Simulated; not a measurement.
# O4Na2Cu2, a composed functional: a self-consistent calculation at fixed positions

Program: an electronic-structure code (development build), plane waves with its own PAW datasets. The cell is strained, with displaced atoms. It was generated, and needn't be a real material.

## Input

Lengths are in Å, energies in eV and positions fractional. Keys for the starting density, mixing and convergence are left out.

```yaml
crystal:
  lattice:
    - [1.411167, -0.032372, -3.196383]
    - [1.233824, 5.10396, 0.031425]
    - [4.009021, -0.094253, 3.100482]
  atoms:
    - { symbol: O, position: [0.201321, 0.240587, 0.152346] }
    - { symbol: O, position: [0.779266, 0.213671, 0.671413] }
    - { symbol: O, position: [0.286206, 0.754447, 0.303447] }
    - { symbol: O, position: [0.744269, 0.792577, 0.81304] }
    - { symbol: Na, position: [0.186829, 0.533897, 0.744557] }
    - { symbol: Na, position: [0.721673, 0.489857, 0.273985] }
    - { symbol: Cu, position: [0.007499, 0.994336, 0.989627] }
    - { symbol: Cu, position: [0.540046, 0.999423, 0.532843] }
kpoints:
  mp_grid: { grid: [5, 4, 4], shift: [0.0, 0.5, 0.5] }
magnetization:
  spin_polarized: false
scf:
  occupations: { method: fermi_dirac, width: 0.0112 }
  lower_state_search: "off"
hamiltonian:
  pseudopotentials: { kind: paw }
  xc: { exchange: r2scan, correlation: pbe }
basis:
  ecutwfc: 500
```

## Result

- Free energy: -18509.5426 eV per cell, -2313.6928 eV per atom (its zero depends on the PAW datasets)
- Energy extrapolated to zero smearing: -18509.5426 eV per cell
- Valence electrons: 80
- k-points at the start of the run: 40
- Spin: not polarised

Electrons near each atom are the smooth valence density's integral over a sphere (radii in Å: O 0.95, Na 1.40, Cu 1.40). The spheres may overlap, only waves up to 11 Å⁻¹ are summed, and the values aren't ionic charges.

| Atom | Electrons |
|---|---|
| O 1 | 5.70 |
| O 2 | 5.90 |
| O 3 | 5.67 |
| O 4 | 5.99 |
| Na 5 | 8.54 |
| Na 6 | 8.67 |
| Cu 7 | 20.60 |
| Cu 8 | 20.68 |

Long-wave Fourier components of the smooth valence density, as its integral over the cell times exp(-iG·r), in electrons:

| h k l | d, Å | Re | Im |
|---|---|---|---|
| 0 1 0 | 5.131 | 21.5 | 1.76 |
| 0 0 1 | 4.824 | -0.22 | 4.71 |
| 0 1 1 | 3.922 | 0.17 | 6.39 |
| 1 0 0 | 3.365 | 3.00 | 3.71 |
| 0 1 -1 | 3.213 | 3.10 | -5.69 |
| 1 0 -1 | 3.171 | 33.3 | -8.82 |
| 1 1 0 | 2.994 | 1.08 | 1.91 |
| 1 -1 -1 | 2.709 | 46.6 | 1.58 |
| 1 1 -1 | 2.686 | 35.4 | 2.28 |
| 1 -1 0 | 2.663 | -2.40 | 5.95 |
| 0 2 0 | 2.566 | 23.3 | -0.69 |
| 0 2 1 | 2.477 | 1.26 | 5.82 |
| 1 0 1 | 2.476 | 23.4 | -3.66 |
| 1 1 1 | 2.422 | 3.04 | -7.70 |

This state isn't known to be the ground state.
